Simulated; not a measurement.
# Cs2SmCl6Li, PBE: a self-consistent calculation at fixed positions

Program: an electronic-structure code (development build), plane waves with its own PAW datasets. The cell is a known structure type with other elements put in, at an estimated volume. It was generated, and needn't be a real material.

## Input

Lengths are in Å, energies in eV and positions fractional. Keys for the starting density, mixing and convergence are left out.

```yaml
crystal:
  lattice:
    - [0.0, 5.34431948, 5.34431948]
    - [5.34431948, 0.0, 5.34431948]
    - [5.34431948, 5.34431948, 0.0]
  atoms:
    - { symbol: Cs, position: [0.25, 0.25, 0.25] }
    - { symbol: Cs, position: [0.75, 0.75, 0.75] }
    - { symbol: Sm, position: [0.0, 0.0, 0.0] }
    - { symbol: Cl, position: [0.7561, 0.2439, 0.2439] }
    - { symbol: Cl, position: [0.2439, 0.7561, 0.2439] }
    - { symbol: Cl, position: [0.2439, 0.7561, 0.7561] }
    - { symbol: Cl, position: [0.7561, 0.2439, 0.7561] }
    - { symbol: Cl, position: [0.2439, 0.2439, 0.7561] }
    - { symbol: Cl, position: [0.7561, 0.7561, 0.2439] }
    - { symbol: Li, position: [0.5, 0.5, 0.5] }
kpoints:
  mp_grid: { grid: [3, 3, 3], shift: [0.0, 0.0, 0.0] }
magnetization:
  spin_polarized: true
scf:
  occupations: { method: fermi_dirac }
hamiltonian:
  pseudopotentials: { kind: paw }
  xc: pbe
basis:
  ecutwfc: 420
```

## Result

- Free energy: -26287.9884 eV per cell, -2628.7988 eV per atom (its zero depends on the PAW datasets)
- Energy extrapolated to zero smearing: -26287.9191 eV per cell
- Valence electrons: 79
- k-points at the start of the run: 14 (the crystal's symmetry wasn't imposed)
- Spin: collinear
- Total spin moment of the cell: about 5.0 μB

Electrons near each atom are the smooth valence density's integral over a sphere (radii in Å: Cs 1.40, Sm 1.40, Cl 1.28, Li 1.40). The spheres may overlap, only waves up to 11 Å⁻¹ are summed, and the values aren't ionic charges. The spin moments are the program's own, from other spheres that don't overlap.

| Atom | Electrons | Spin moment, μB |
|---|---|---|
| Cs 1 | 6.68 | 0.00 |
| Cs 2 | 6.68 | 0.00 |
| Sm 3 | 13.76 | 5.03 |
| Cl 4 | 6.25 | -0.03 |
| Cl 5 | 6.25 | -0.03 |
| Cl 6 | 6.25 | -0.03 |
| Cl 7 | 6.25 | -0.03 |
| Cl 8 | 6.25 | -0.02 |
| Cl 9 | 6.25 | -0.02 |
| Li 10 | 2.36 | 0.00 |

Long-wave Fourier components of the smooth valence density, as its integral over the cell times exp(-iG·r), in electrons:

| h k l | d, Å | Re | Im |
|---|---|---|---|
| 0 0 1 | 6.171 | 12.2 | 0.00 |
| 0 1 0 | 6.171 | 12.2 | 0.00 |
| 1 0 0 | 6.171 | 12.2 | 0.00 |
| 1 1 1 | 6.171 | 12.2 | 0.00 |
| 0 1 1 | 5.344 | 14.2 | 0.00 |
| 1 0 1 | 5.344 | 14.2 | 0.00 |
| 1 1 0 | 5.344 | 14.2 | 0.00 |
| 0 1 -1 | 3.779 | 11.9 | 0.00 |
| 1 0 -1 | 3.779 | 11.9 | 0.00 |
| 1 1 2 | 3.779 | 11.9 | 0.00 |
| 1 2 1 | 3.779 | 11.9 | 0.00 |
| 1 -1 0 | 3.779 | 11.9 | 0.00 |
| 2 1 1 | 3.779 | 11.9 | 0.00 |
| 0 1 2 | 3.223 | 7.08 | 0.00 |

This state isn't known to be the ground state. An open f shell has many self-consistent states, and a run often ends in a higher one.
